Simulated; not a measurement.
# Na4Tl4, PBE: a self-consistent calculation at fixed positions

Program: an electronic-structure code (development build), plane waves with its own PAW datasets. The cell is strained, with displaced atoms. It was generated, and needn't be a real material.

## Input

Lengths are in Å, energies in eV and positions fractional. Keys for the starting density, mixing and convergence are left out.

```yaml
crystal:
  lattice:
    - [-3.789162, 7.481229, 3.695413]
    - [3.777578, -0.045556, 3.77494]
    - [3.760977, 3.740999, -0.028955]
  atoms:
    - { symbol: Na, position: [0.04213, 0.156205, 0.137835] }
    - { symbol: Na, position: [0.523917, 0.664906, 0.146176] }
    - { symbol: Na, position: [0.471733, 0.357907, 0.814179] }
    - { symbol: Na, position: [0.915557, 0.830021, 0.878283] }
    - { symbol: Tl, position: [0.220538, 0.581412, 0.339435] }
    - { symbol: Tl, position: [0.671415, 0.013963, 0.429731] }
    - { symbol: Tl, position: [0.294525, 0.933786, 0.571261] }
    - { symbol: Tl, position: [0.806195, 0.412491, 0.627605] }
kpoints:
  mp_grid: { grid: [2, 4, 4], shift: [0.5, 0.0, 0.5] }
magnetization:
  spin_polarized: false
scf:
  occupations: { method: fermi_dirac }
  lower_state_search: "off"
hamiltonian:
  pseudopotentials: { kind: paw }
  xc: pbe
basis:
  ecutwfc: 420
```

## Result

- Free energy: -51722.4695 eV per cell, -6465.3087 eV per atom (its zero depends on the PAW datasets)
- Energy extrapolated to zero smearing: -51722.4271 eV per cell
- Valence electrons: 88
- k-points at the start of the run: 16
- Spin: not polarised

Electrons near each atom are the smooth valence density's integral over a sphere (radii in Å: Na 1.40, Tl 1.40). The spheres may overlap, only waves up to 11 Å⁻¹ are summed, and the values aren't ionic charges.

| Atom | Electrons |
|---|---|
| Na 1 | 8.25 |
| Na 2 | 8.38 |
| Na 3 | 8.31 |
| Na 4 | 8.28 |
| Tl 5 | 11.34 |
| Tl 6 | 11.30 |
| Tl 7 | 11.31 |
| Tl 8 | 11.30 |

Long-wave Fourier components of the smooth valence density, as its integral over the cell times exp(-iG·r), in electrons:

| h k l | d, Å | Re | Im |
|---|---|---|---|
| 1 0 0 | 8.650 | -3.87 | 0.38 |
| 0 1 0 | 4.573 | 1.04 | 3.69 |
| 1 0 1 | 4.543 | -3.68 | 0.81 |
| 0 1 1 | 4.535 | 1.51 | -0.46 |
| 1 -1 0 | 4.386 | -2.20 | 4.04 |
| 0 0 1 | 4.361 | -10.8 | -0.73 |
| 2 0 0 | 4.325 | -4.73 | 3.00 |
| 1 1 1 | 4.316 | 3.53 | 1.44 |
| 1 -1 -1 | 3.772 | -0.55 | 0.60 |
| 1 1 0 | 3.769 | 10.4 | -0.89 |
| 2 0 1 | 3.752 | 10.1 | 1.40 |
| 2 -1 0 | 3.474 | 1.37 | 0.02 |
| 1 0 -1 | 3.461 | 12.1 | 1.48 |
| 2 1 1 | 3.420 | -3.47 | 1.38 |

This state isn't known to be the ground state.
